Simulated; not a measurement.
# CsO, a composed functional: a self-consistent calculation at fixed positions

Program: an electronic-structure code (development build), plane waves with its own PAW datasets. The cell is a known structure type with other elements put in, then strained and with its atoms displaced. It was generated, and needn't be a real material.

## Input

Lengths are in Å, energies in eV and positions fractional. Keys for the starting density, mixing and convergence are left out.

```yaml
crystal:
  lattice:
    - [0.068777, 2.696804, 2.822307]
    - [2.930017, -0.007003, 2.898088]
    - [2.866467, 2.709034, 0.056547]
  atoms:
    - { symbol: Cs, position: [0.03153, 0.021166, 0.029465] }
    - { symbol: O, position: [0.561256, 0.477291, 0.495065] }
kpoints:
  mp_grid: { grid: [3, 3, 3], shift: [0, 0, 0] }
magnetization:
  spin_polarized: false
scf:
  occupations: { method: methfessel_paxton, width: 0.1997 }
hamiltonian:
  pseudopotentials: { kind: paw }
  xc: { exchange: pbesol, correlation: pbesol, exx: { coeff: 0.305 } }
basis:
  ecutwfc: 420
```

## Result

The hybrid ran on the mesh above. Its free energy and density were then corrected to a 6×6×6 mesh, by adding the change that a PBEsol run showed between the two meshes.

- Free energy: -6180.0126 eV per cell, -3090.0063 eV per atom (its zero depends on the PAW datasets)
- Valence electrons: 15
- k-points at the start of the run: 14
- Spin: not polarised

Electrons near each atom are the smooth valence density's integral over a sphere (radii in Å: Cs 1.40, O 0.95). The spheres may overlap, only waves up to 11 Å⁻¹ are summed, and the values aren't ionic charges.

| Atom | Electrons |
|---|---|
| Cs 1 | 6.70 |
| O 2 | 5.42 |

Long-wave Fourier components of the smooth valence density, as its integral over the cell times exp(-iG·r), in electrons:

| h k l | d, Å | Re | Im |
|---|---|---|---|
| 0 1 0 | 3.284 | -1.21 | -1.13 |
| 1 1 1 | 3.273 | -1.58 | -0.72 |
| 0 0 1 | 3.192 | -1.37 | -0.75 |
| 1 0 0 | 3.173 | -1.06 | 1.09 |
| 0 1 1 | 2.861 | 6.82 | -0.09 |
| 1 1 0 | 2.830 | 6.64 | -1.88 |
| 1 0 1 | 2.706 | 6.09 | -2.32 |
| 1 2 1 | 2.060 | 3.60 | -0.64 |
| 1 1 2 | 1.968 | 3.21 | -0.84 |
| 1 0 -1 | 1.967 | 3.08 | -1.15 |
| 1 -1 0 | 1.964 | 2.97 | -1.47 |
| 0 1 -1 | 1.963 | 3.32 | 0.34 |
| 2 1 1 | 1.949 | 2.68 | -1.88 |
| 0 2 1 | 1.737 | -2.16 | -0.76 |

A later search on this cell and these settings reached a state 92 meV per atom lower, so the state above isn't the ground state.
